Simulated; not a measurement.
# Ag4Se2, PBE: a self-consistent calculation at fixed positions

Program: an electronic-structure code (development build), plane waves with its own PAW datasets. The cell is a known structure type with other elements put in, then strained and with its atoms displaced. It was generated, and needn't be a real material.

## Input

Lengths are in Å, energies in eV and positions fractional. Keys for the starting density, mixing and convergence are left out.

```yaml
crystal:
  lattice:
    - [4.285234, -0.016083, 0.018588]
    - [-0.026269, 6.839535, 0.060341]
    - [-1.393041, 0.075029, 7.989086]
  atoms:
    - { symbol: Ag, position: [0.5267, 0.93801, 0.524828] }
    - { symbol: Ag, position: [0.5589, 0.506491, 0.489352] }
    - { symbol: Se, position: [0.159612, 0.198309, 0.282005] }
    - { symbol: Se, position: [0.764908, 0.751187, 0.714467] }
    - { symbol: Ag, position: [0.817144, 0.358402, 0.86632] }
    - { symbol: Ag, position: [0.1826, 0.896165, 0.090666] }
kpoints:
  mp_grid: { grid: [4, 3, 3], shift: [0.0, 0.0, 0.0] }
magnetization:
  spin_polarized: false
scf:
  occupations: { method: gaussian, width: 0.1512 }
  lower_state_search: "off"
hamiltonian:
  pseudopotentials: { kind: paw }
  xc: pbe
basis:
  ecutwfc: 420
```

## Result

- Free energy: -41296.1985 eV per cell, -6882.6998 eV per atom (its zero depends on the PAW datasets)
- Energy extrapolated to zero smearing: -41296.1899 eV per cell
- Valence electrons: 108
- k-points at the start of the run: 19
- Spin: not polarised

Electrons near each atom are the smooth valence density's integral over a sphere (radii in Å: Ag 1.40, Se 1.40). The spheres may overlap, only waves up to 11 Å⁻¹ are summed, and the values aren't ionic charges.

| Atom | Electrons |
|---|---|
| Ag 1 | 18.20 |
| Ag 2 | 17.87 |
| Se 3 | 14.76 |
| Se 4 | 15.27 |
| Ag 5 | 17.72 |
| Ag 6 | 17.79 |

Long-wave Fourier components of the smooth valence density, as the integral over the cell of the density times exp(-iG·r), in electrons:

| h k l | d, Å | Re | Im |
|---|---|---|---|
| 0 0 1 | 7.994 | -14.9 | 5.13 |
| 0 1 0 | 6.839 | 6.43 | 5.12 |
| 0 1 1 | 5.242 | -8.26 | -23.0 |
| 0 1 -1 | 5.152 | 17.3 | 8.10 |
| 1 0 0 | 4.225 | -8.53 | 10.0 |
| 1 0 -1 | 4.024 | 76.2 | -5.20 |
| 0 0 2 | 3.997 | 10.2 | -1.91 |
| 1 -1 0 | 3.601 | 8.28 | -12.6 |
| 1 1 0 | 3.587 | -1.52 | -36.2 |
| 1 0 1 | 3.501 | -4.13 | -15.5 |
| 1 -1 -1 | 3.488 | -15.7 | -6.09 |
| 0 1 2 | 3.478 | 29.8 | -13.1 |
| 1 1 -1 | 3.448 | 23.4 | 5.35 |
| 0 1 -2 | 3.425 | -28.6 | 32.6 |

This state isn't known to be the ground state.
